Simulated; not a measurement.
# SrPdSn3, PBE: a self-consistent calculation at fixed positions

Program: an electronic-structure code (development build), plane waves with its own PAW datasets. The cell is a slab in vacuum. It was generated, and needn't be a real material.

## Input

Lengths are in Å, energies in eV and positions fractional. Keys for the starting density, mixing and convergence are left out.

```yaml
crystal:
  lattice:
    - [4.697347, 0.0, 0.0]
    - [0.087776, -4.679451, 0.0]
    - [0.0, 0.0, 20.60197658]
  atoms:
    - { symbol: Sr, position: [0.348006, 0.360018, 0.55146821] }
    - { symbol: Pd, position: [0.741588, 0.820803, 0.47476651] }
    - { symbol: Sn, position: [0.309217, 0.826874, 0.41258177] }
    - { symbol: Sn, position: [0.873447, 0.294357, 0.41285839] }
    - { symbol: Sn, position: [0.825407, 0.801572, 0.58741823] }
kpoints:
  mp_grid: { grid: [4, 4, 1], shift: [0.5, 0.0, 0.0] }
magnetization:
  spin_polarized: false
scf:
  occupations: { method: fermi_dirac }
  lower_state_search: "off"
hamiltonian:
  pseudopotentials: { kind: paw }
  xc: pbe
efield:
  axis: 3
  dipole_correction: true
basis:
  ecutwfc: 420
```

## Result

- Free energy: -28589.4561 eV per cell, -5717.8912 eV per atom (its zero depends on the PAW datasets)
- Energy extrapolated to zero smearing: -28589.3826 eV per cell
- Valence electrons: 70
- k-points at the start of the run: 8
- Spin: not polarised

Electrons near each atom are the smooth valence density's integral over a sphere (radii in Å: Sr 1.40, Pd 1.40, Sn 1.40). The spheres may overlap, only waves up to 11 Å⁻¹ are summed, and the values aren't ionic charges.

| Atom | Electrons |
|---|---|
| Sr 1 | 8.03 |
| Pd 2 | 17.63 |
| Sn 3 | 12.29 |
| Sn 4 | 12.20 |
| Sn 5 | 12.37 |

Long-wave Fourier components of the smooth valence density, as its integral over the cell times exp(-iG·r), in electrons:

| h k l | d, Å | Re | Im |
|---|---|---|---|
| 0 0 1 | 20.602 | -62.2 | -6.89 |
| 0 0 2 | 10.301 | 41.9 | 11.6 |
| 0 0 3 | 6.867 | -16.6 | -13.0 |
| 0 0 4 | 5.151 | -5.35 | 11.3 |
| 1 0 0 | 4.697 | 3.92 | 16.8 |
| 0 1 0 | 4.679 | 7.60 | 17.8 |
| 1 0 1 | 4.579 | -5.04 | -16.0 |
| 1 0 -1 | 4.579 | -0.61 | -15.3 |
| 0 1 1 | 4.563 | -8.91 | -17.9 |
| 0 1 -1 | 4.563 | -4.85 | -14.7 |
| 1 0 2 | 4.273 | 2.75 | 13.5 |
| 1 0 -2 | 4.273 | -2.67 | 11.9 |
| 0 1 2 | 4.261 | 7.50 | 15.6 |
| 0 1 -2 | 4.261 | 2.50 | 9.35 |

This state isn't known to be the ground state.
